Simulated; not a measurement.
# Ga3Ni6Hf3, PBE +U: a self-consistent calculation at fixed positions

Program: an electronic-structure code (development build), plane waves with its own PAW datasets. The cell is a slab in vacuum. It was generated, and needn't be a real material.

## Input

Lengths are in Å, energies in eV and positions fractional. Keys for the starting density, mixing and convergence are left out.

```yaml
crystal:
  lattice:
    - [4.391771, 0.0, 0.0]
    - [2.161491, 3.773576, 0.0]
    - [0.0, 0.0, 26.45879837]
  atoms:
    - { symbol: Ga, position: [0.207217, 0.178364, 0.38438172] }
    - { symbol: Ga, position: [0.569787, 0.480256, 0.51557869] }
    - { symbol: Ga, position: [0.89523, 0.814256, 0.64847259] }
    - { symbol: Ni, position: [0.564802, 0.486781, 0.42000363] }
    - { symbol: Ni, position: [0.887414, 0.824454, 0.54671764] }
    - { symbol: Ni, position: [0.238859, 0.140129, 0.6787458] }
    - { symbol: Ni, position: [0.871034, 0.833647, 0.35593439] }
    - { symbol: Ni, position: [0.206291, 0.172906, 0.48793339] }
    - { symbol: Ni, position: [0.540787, 0.506413, 0.61687238] }
    - { symbol: Hf, position: [0.547467, 0.508311, 0.3212542] }
    - { symbol: Hf, position: [0.894477, 0.853373, 0.45016862] }
    - { symbol: Hf, position: [0.209037, 0.190454, 0.5856229] }
kpoints:
  mp_grid: { grid: [5, 5, 1], shift: [0.0, 0.5, 0.0] }
magnetization:
  spin_polarized: false
scf:
  occupations: { method: fermi_dirac }
  lower_state_search: "off"
hamiltonian:
  pseudopotentials: { kind: paw }
  xc: pbe
  hubbard: { projectors: atomic, sites: [{ species: Ni, l: d, u_eff: 1.13 }] }
efield:
  axis: 3
  dipole_correction: true
basis:
  ecutwfc: 420
```

## Result

- Free energy: -93550.6956 eV per cell, -7795.8913 eV per atom (its zero depends on the PAW datasets)
- Energy extrapolated to zero smearing: -93550.5529 eV per cell
- Valence electrons: 225
- k-points at the start of the run: 13
- Spin: not polarised

Electrons near each atom are the smooth valence density's integral over a sphere (radii in Å: Ga 1.40, Ni 1.38, Hf 1.40). The spheres may overlap, only waves up to 11 Å⁻¹ are summed, and the values aren't ionic charges.

| Atom | Electrons |
|---|---|
| Ga 1 | 12.16 |
| Ga 2 | 12.25 |
| Ga 3 | 12.05 |
| Ni 4 | 17.85 |
| Ni 5 | 17.79 |
| Ni 6 | 17.38 |
| Ni 7 | 17.85 |
| Ni 8 | 17.81 |
| Ni 9 | 17.65 |
| Hf 10 | 23.77 |
| Hf 11 | 24.14 |
| Hf 12 | 24.10 |

Eigenvalues of the Hubbard occupation matrices (for one spin):

- Ni 4 3d: 0.90 0.91 0.91 0.93 0.93
- Ni 5 3d: 0.90 0.91 0.92 0.93 0.93
- Ni 6 3d: 0.90 0.91 0.92 0.92 0.93
- Ni 7 3d: 0.90 0.91 0.92 0.92 0.93
- Ni 8 3d: 0.90 0.91 0.92 0.93 0.93
- Ni 9 3d: 0.90 0.90 0.93 0.93 0.93

Long-wave Fourier components of the smooth valence density, as its integral over the cell times exp(-iG·r), in electrons:

| h k l | d, Å | Re | Im |
|---|---|---|---|
| 0 0 1 | 26.459 | -171 | -5.67 |
| 0 0 2 | 13.229 | 55.3 | 3.92 |
| 0 0 3 | 8.820 | 31.3 | 2.85 |
| 0 0 4 | 6.615 | -41.0 | -5.44 |
| 0 0 5 | 5.292 | 3.72 | -1.01 |
| 0 0 6 | 4.410 | 20.6 | 11.6 |
| 1 0 0 | 3.811 | 2.05 | 0.60 |
| 1 1 0 | 3.781 | 0.72 | 0.62 |
| 0 0 7 | 3.780 | -7.08 | -17.4 |
| 0 1 0 | 3.774 | -1.19 | -1.75 |
| 1 0 1 | 3.772 | 17.6 | 9.47 |
| 1 0 -1 | 3.772 | -32.8 | -12.5 |
| 1 1 1 | 3.743 | 12.3 | -28.6 |
| 1 1 -1 | 3.743 | -8.26 | 20.2 |

This state isn't known to be the ground state.
